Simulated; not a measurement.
# LaFeGe3, r2SCAN: a self-consistent calculation at fixed positions

Program: an electronic-structure code (development build), plane waves with its own PAW datasets. The cell is strained, with displaced atoms. It was generated, and needn't be a real material.

## Input

Lengths are in Å, energies in eV and positions fractional. Keys for the starting density, mixing and convergence are left out.

```yaml
crystal:
  lattice:
    - [-0.085278, 4.180959, -0.053469]
    - [4.533115, -0.085278, 0.084072]
    - [2.127901, 2.108906, -5.014358]
  atoms:
    - { symbol: La, position: [0.001172, 0.985635, 0.99596] }
    - { symbol: Fe, position: [0.666782, 0.657781, 0.674906] }
    - { symbol: Ge, position: [0.440865, 0.421287, 0.138003] }
    - { symbol: Ge, position: [0.767951, 0.277149, 0.484959] }
    - { symbol: Ge, position: [0.252623, 0.745911, 0.491868] }
kpoints:
  mp_grid: { grid: [5, 4, 4], shift: [0.0, 0.0, 0.5] }
magnetization:
  spin_polarized: false
scf:
  occupations: { method: fermi_dirac, width: 0.0163 }
  lower_state_search: "off"
hamiltonian:
  pseudopotentials: { kind: paw }
  xc: r2scan
basis:
  ecutwfc: 500
```

## Result

- Free energy: -23661.1311 eV per cell, -4732.2262 eV per atom (its zero depends on the PAW datasets)
- Energy extrapolated to zero smearing: -23661.1297 eV per cell
- Valence electrons: 69
- k-points at the start of the run: 40
- Spin: not polarised

Electrons near each atom are the smooth valence density's integral over a sphere (radii in Å: La 1.40, Fe 1.40, Ge 1.40). The spheres may overlap, only waves up to 11 Å⁻¹ are summed, and the values aren't ionic charges.

| Atom | Electrons |
|---|---|
| La 1 | 8.22 |
| Fe 2 | 16.11 |
| Ge 3 | 13.08 |
| Ge 4 | 13.05 |
| Ge 5 | 13.15 |

Long-wave Fourier components of the smooth valence density, as the integral over the cell of the density times exp(-iG·r), in electrons:

| h k l | d, Å | Re | Im |
|---|---|---|---|
| 0 0 1 | 5.026 | -15.2 | 1.86 |
| 0 1 0 | 4.187 | -13.3 | 6.63 |
| 0 1 1 | 4.073 | -9.35 | -6.82 |
| 1 0 1 | 3.891 | -11.7 | -5.66 |
| 1 0 0 | 3.826 | -10.0 | 7.22 |
| 1 -1 0 | 3.131 | 6.04 | -2.48 |
| 1 1 1 | 3.013 | 5.92 | 1.71 |
| 0 1 -1 | 2.742 | 14.4 | -7.90 |
| 1 -1 1 | 2.711 | 22.0 | 3.49 |
| 0 1 2 | 2.647 | 9.76 | 8.37 |
| 1 0 2 | 2.645 | 11.9 | 7.84 |
| 1 -1 -1 | 2.607 | 21.9 | -4.52 |
| 1 1 0 | 2.593 | 21.3 | -4.72 |
| 1 0 -1 | 2.584 | 9.22 | -7.80 |

This state isn't known to be the ground state. Spin polarisation was switched off, and a magnetic state may lie much lower.
